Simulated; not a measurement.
# O6Nd2Al2, PBE: a self-consistent calculation at fixed positions

Program: an electronic-structure code (development build), plane waves with its own PAW datasets. The cell is strained, with displaced atoms. It was generated, and needn't be a real material.

## Input

Lengths are in Å, energies in eV and positions fractional. Keys for the starting density, mixing and convergence are left out.

```yaml
crystal:
  lattice:
    - [2.732298, 1.647808, 4.404292]
    - [-2.556149, 1.632554, 4.301168]
    - [0.074864, -3.178177, 4.316376]
  atoms:
    - { symbol: O, position: [0.81139, 0.689947, 0.264803] }
    - { symbol: O, position: [0.224617, 0.821836, 0.692009] }
    - { symbol: O, position: [0.702671, 0.256944, 0.78759] }
    - { symbol: O, position: [0.184483, 0.319823, 0.728113] }
    - { symbol: O, position: [0.753495, 0.191823, 0.297184] }
    - { symbol: O, position: [0.292781, 0.767962, 0.204921] }
    - { symbol: Nd, position: [0.241964, 0.229806, 0.26242] }
    - { symbol: Nd, position: [0.749365, 0.759725, 0.752477] }
    - { symbol: Al, position: [0.998877, 0.981274, 0.023741] }
    - { symbol: Al, position: [0.491005, 0.533881, 0.486912] }
kpoints:
  mp_grid: { grid: [4, 4, 4], shift: [0.0, 0.5, 0.0] }
magnetization:
  spin_polarized: false
scf:
  occupations: { method: fermi_dirac }
  lower_state_search: "off"
hamiltonian:
  pseudopotentials: { kind: paw }
  xc: pbe
basis:
  ecutwfc: 420
```

## Result

- Free energy: -19154.5106 eV per cell, -1915.4511 eV per atom (its zero depends on the PAW datasets)
- Energy extrapolated to zero smearing: -19153.9249 eV per cell
- Valence electrons: 70
- k-points at the start of the run: 32
- Spin: not polarised

Electrons near each atom are the smooth valence density's integral over a sphere (radii in Å: O 0.95, Nd 1.40, Al 1.40). The spheres may overlap, only waves up to 11 Å⁻¹ are summed, and the values aren't ionic charges.

| Atom | Electrons |
|---|---|
| O 1 | 5.79 |
| O 2 | 5.82 |
| O 3 | 5.72 |
| O 4 | 5.71 |
| O 5 | 5.78 |
| O 6 | 5.83 |
| Nd 7 | 11.54 |
| Nd 8 | 11.51 |
| Al 9 | 3.86 |
| Al 10 | 3.67 |

Long-wave Fourier components of the smooth valence density, as its integral over the cell times exp(-iG·r), in electrons:

| h k l | d, Å | Re | Im |
|---|---|---|---|
| 0 0 1 | 4.496 | -2.58 | -0.32 |
| 1 0 0 | 4.432 | 2.58 | 0.05 |
| 1 1 1 | 4.338 | -1.24 | 0.05 |
| 0 1 0 | 4.321 | 2.15 | 0.30 |
| 1 1 0 | 3.901 | -5.71 | -1.24 |
| 1 0 1 | 3.817 | -6.98 | 1.22 |
| 0 1 1 | 3.708 | -5.15 | -0.49 |
| 1 0 -1 | 2.751 | 2.98 | 0.66 |
| 0 1 -1 | 2.739 | 2.84 | 1.67 |
| 2 1 1 | 2.718 | 4.96 | 1.63 |
| 1 1 2 | 2.677 | 3.78 | -0.84 |
| 1 -1 0 | 2.643 | 1.89 | -1.32 |
| 1 2 1 | 2.628 | 3.85 | -0.47 |
| 1 1 -1 | 2.375 | 1.84 | -0.15 |

This state isn't known to be the ground state.
